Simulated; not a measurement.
# Cs2N2F6, a composed functional: a self-consistent calculation at fixed positions

Program: an electronic-structure code (development build), plane waves with its own PAW datasets. The cell is a known structure type with other elements put in, at an estimated volume. It was generated, and needn't be a real material.

## Input

Lengths are in Å, energies in eV and positions fractional. Keys for the starting density, mixing and convergence are left out.

```yaml
crystal:
  lattice:
    - [6.040756, 0.0, 0.0]
    - [0.0, 5.32253, 0.0]
    - [0.0, 0.0, 5.15177]
  atoms:
    - { symbol: Cs, position: [0.0, 0.5, 0.59] }
    - { symbol: Cs, position: [0.5, 0.0, 0.41] }
    - { symbol: "N", position: [0.0, 0.0, 0.0] }
    - { symbol: "N", position: [0.5, 0.5, 0.0] }
    - { symbol: F, position: [0.18, 0.0, 0.88] }
    - { symbol: F, position: [0.82, 0.0, 0.88] }
    - { symbol: F, position: [0.68, 0.5, 0.12] }
    - { symbol: F, position: [0.32, 0.5, 0.12] }
    - { symbol: F, position: [0.0, 0.0, 0.24] }
    - { symbol: F, position: [0.5, 0.5, 0.76] }
kpoints:
  mp_grid: { grid: [3, 4, 4], shift: [0.0, 0.5, 0.5] }
magnetization:
  spin_polarized: false
scf:
  occupations: { method: fermi_dirac, width: 0.0141 }
  lower_state_search: "off"
hamiltonian:
  pseudopotentials: { kind: paw }
  xc:
    exchange: { pbe: { weight: 1.0, kappa: 0.847, mu: 0.244 } }
    correlation: pbesol
basis:
  ecutwfc: 420
```

## Result

- Free energy: -17034.5652 eV per cell, -1703.4565 eV per atom (its zero depends on the PAW datasets)
- Energy extrapolated to zero smearing: -17034.5648 eV per cell
- Valence electrons: 70
- k-points at the start of the run: 8
- Spin: not polarised

Electrons near each atom are the smooth valence density's integral over a sphere (radii in Å: Cs 1.40, N 1.02, F 0.96). The spheres may overlap, only waves up to 11 Å⁻¹ are summed, and the values aren't ionic charges.

| Atom | Electrons |
|---|---|
| Cs 1 | 6.72 |
| Cs 2 | 6.72 |
| N 3 | 7.25 |
| N 4 | 7.25 |
| F 5 | 7.04 |
| F 6 | 7.04 |
| F 7 | 7.04 |
| F 8 | 7.04 |
| F 9 | 7.07 |
| F 10 | 7.07 |

Long-wave Fourier components of the smooth valence density, as its integral over the cell times exp(-iG·r), in electrons:

| h k l | d, Å | Re | Im |
|---|---|---|---|
| 0 0 1 | 5.152 | 18.0 | 0.00 |
| 1 1 0 | 3.994 | 20.3 | 0.00 |
| 1 -1 0 | 3.994 | 20.3 | 0.00 |
| 1 0 1 | 3.920 | 0.00 | -0.15 |
| 1 0 -1 | 3.920 | 0.00 | 0.15 |
| 0 1 1 | 3.702 | 0.00 | -0.10 |
| 0 1 -1 | 3.702 | 0.00 | 0.10 |
| 1 1 1 | 3.156 | 19.4 | 0.00 |
| 1 1 -1 | 3.156 | 19.4 | 0.00 |
| 1 -1 1 | 3.156 | 19.4 | 0.00 |
| 1 -1 -1 | 3.156 | 19.4 | 0.00 |
| 2 0 0 | 3.020 | 9.46 | 0.00 |
| 0 2 0 | 2.661 | 39.4 | 0.00 |
| 2 0 1 | 2.606 | -6.53 | 0.00 |

This state isn't known to be the ground state.
